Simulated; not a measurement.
# Te4V3, HSE06: a self-consistent calculation at fixed positions

Program: an electronic-structure code (development build), plane waves with its own PAW datasets. The cell is strained, with displaced atoms. It was generated, and needn't be a real material.

## Input

Lengths are in Å, energies in eV and positions fractional. Keys for the starting density, mixing and convergence are left out.

```yaml
crystal:
  lattice:
    - [-0.011147, 3.673966, -0.017201]
    - [6.982034, -1.858135, 0.022057]
    - [2.993003, 0.018478, -5.883502]
  atoms:
    - { symbol: Te, position: [0.101478, 0.215551, 0.553604] }
    - { symbol: Te, position: [0.907158, 0.782716, 0.44821] }
    - { symbol: V, position: [0.006692, 0.997677, 0.005455] }
    - { symbol: Te, position: [0.642041, 0.276554, 0.026376] }
    - { symbol: Te, position: [0.358457, 0.733192, 0.962606] }
    - { symbol: V, position: [0.278643, 0.510966, 0.700379] }
    - { symbol: V, position: [0.741381, 0.489576, 0.304636] }
kpoints:
  mp_grid: { grid: [3, 2, 2], shift: [0, 0, 0] }
magnetization:
  spin_polarized: false
scf:
  occupations: { method: gaussian, width: 0.0206 }
hamiltonian:
  pseudopotentials: { kind: paw }
  xc: hse06
basis:
  ecutwfc: 420
```

## Result

The hybrid ran on the mesh above. Its free energy and density were then corrected to a 5×3×3 mesh, by adding the change that a PBE run showed between the two meshes.

- Free energy: -36672.0627 eV per cell, -5238.8661 eV per atom (its zero depends on the PAW datasets)
- Valence electrons: 103
- k-points at the start of the run: 8
- Spin: not polarised

Electrons near each atom are the smooth valence density's integral over a sphere (radii in Å: Te 1.40, V 1.40). The spheres may overlap, only waves up to 11 Å⁻¹ are summed, and the values aren't ionic charges.

| Atom | Electrons |
|---|---|
| Te 1 | 14.29 |
| Te 2 | 14.31 |
| V 3 | 12.21 |
| Te 4 | 14.27 |
| Te 5 | 14.25 |
| V 6 | 12.19 |
| V 7 | 12.15 |

Long-wave Fourier components of the smooth valence density, as the integral over the cell of the density times exp(-iG·r), in electrons:

| h k l | d, Å | Re | Im |
|---|---|---|---|
| 0 1 0 | 6.224 | -9.39 | 0.36 |
| 0 0 1 | 5.889 | 4.92 | 0.79 |
| 0 1 1 | 5.774 | 11.5 | -0.37 |
| 0 1 -1 | 3.551 | 6.76 | 0.36 |
| 1 -1 0 | 3.533 | 11.1 | -1.51 |
| 1 0 0 | 3.514 | 11.0 | -0.71 |
| 0 2 1 | 3.475 | 7.98 | 0.65 |
| 0 1 2 | 3.300 | 4.35 | -1.31 |
| 1 0 1 | 3.217 | 4.82 | -1.94 |
| 1 -1 -1 | 3.203 | 5.06 | -0.64 |
| 0 2 0 | 3.112 | -11.0 | 1.15 |
| 0 0 2 | 2.945 | 26.6 | 0.86 |
| 0 2 2 | 2.887 | -37.5 | 0.07 |
| 1 -1 1 | 2.882 | -38.7 | 0.17 |

This state isn't known to be the ground state.
